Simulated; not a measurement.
# B2GdNi3, PBE: a self-consistent calculation at fixed positions

Program: an electronic-structure code (development build), plane waves with its own PAW datasets. The cell is a known structure type with other elements put in, at an estimated volume. It was generated, and needn't be a real material.

## Input

Lengths are in Å, energies in eV and positions fractional. Keys for the starting density, mixing and convergence are left out.

```yaml
crystal:
  lattice:
    - [5.25702513, 0.0, 0.0]
    - [-2.62851256, 4.55272205, 0.0]
    - [0.0, 0.0, 3.02792194]
  atoms:
    - { symbol: B, position: [0.3333, 0.6667, 0.0] }
    - { symbol: B, position: [0.6666, 0.3333, 0.0] }
    - { symbol: Gd, position: [0.0, 0.0, 0.0], spin: 7, spin_axis: [1.0, 0.0, 0.0] }
    - { symbol: Ni, position: [0.5, 0.0, 0.5], spin: 2, spin_axis: [-0.5, 0.86602, 0.0] }
    - { symbol: Ni, position: [0.5, 0.5, 0.5], spin: 2, spin_axis: [-0.49999, -0.86603, 0.0] }
    - { symbol: Ni, position: [0.0, 0.5, 0.5], spin: 2, spin_axis: [1.0, 1.0e-05, 0.0] }
kpoints:
  mp_grid: { grid: [4, 4, 6], shift: [0.0, 0.0, 0.0] }
magnetization:
  noncollinear: true
  spin_orbit: false
scf:
  occupations: { method: fermi_dirac }
hamiltonian:
  pseudopotentials: { kind: paw }
  xc: pbe
basis:
  ecutwfc: 420
```

## Result

- Free energy: -27165.6167 eV per cell, -4527.6028 eV per atom (its zero depends on the PAW datasets)
- Energy extrapolated to zero smearing: -27165.5558 eV per cell
- Valence electrons: 78
- k-points at the start of the run: 40
- Spin: spinor wavefunctions
- Total spin moment of the cell: about (7.3, 0.0, 0.0) μB

Electrons near each atom are the smooth valence density's integral over a sphere (radii in Å: B 1.15, Gd 1.40, Ni 1.38). The spheres may overlap, only waves up to 11 Å⁻¹ are summed, and the values aren't ionic charges. The spin moments are the program's own, under a smooth weight round each atom that overlaps its neighbours', so an atom can show some of a neighbour's spin and they needn't add up to the total.

| Atom | Electrons | Spin moment (x, y, z), μB |
|---|---|---|
| B 1 | 2.79 | 0.00, 0.00, 0.00 |
| B 2 | 2.79 | 0.00, 0.00, 0.00 |
| Gd 3 | 15.85 | 6.74, 0.00, 0.00 |
| Ni 4 | 18.02 | 0.04, 0.00, 0.00 |
| Ni 5 | 18.02 | 0.04, 0.00, 0.00 |
| Ni 6 | 18.02 | 0.04, 0.00, 0.00 |

Long-wave Fourier components of the smooth valence density, as its integral over the cell times exp(-iG·r), in electrons:

| h k l | d, Å | Re | Im |
|---|---|---|---|
| 0 1 0 | 4.553 | -4.18 | 0.00 |
| 1 0 0 | 4.553 | -4.19 | 0.00 |
| 1 -1 0 | 4.553 | -4.19 | 0.00 |
| 0 0 1 | 3.028 | -27.7 | 0.00 |
| 1 1 0 | 2.628 | -1.48 | 0.00 |
| 1 -2 0 | 2.628 | -1.48 | 0.00 |
| 2 -1 0 | 2.628 | -1.48 | 0.00 |
| 0 1 1 | 2.521 | 20.2 | 0.00 |
| 0 1 -1 | 2.521 | 20.2 | 0.00 |
| 1 0 1 | 2.521 | 20.2 | 0.00 |
| 1 0 -1 | 2.521 | 20.2 | 0.00 |
| 1 -1 1 | 2.521 | 20.2 | 0.00 |
| 1 -1 -1 | 2.521 | 20.2 | 0.00 |
| 0 2 0 | 2.276 | 41.6 | 0.00 |

This state isn't known to be the ground state.
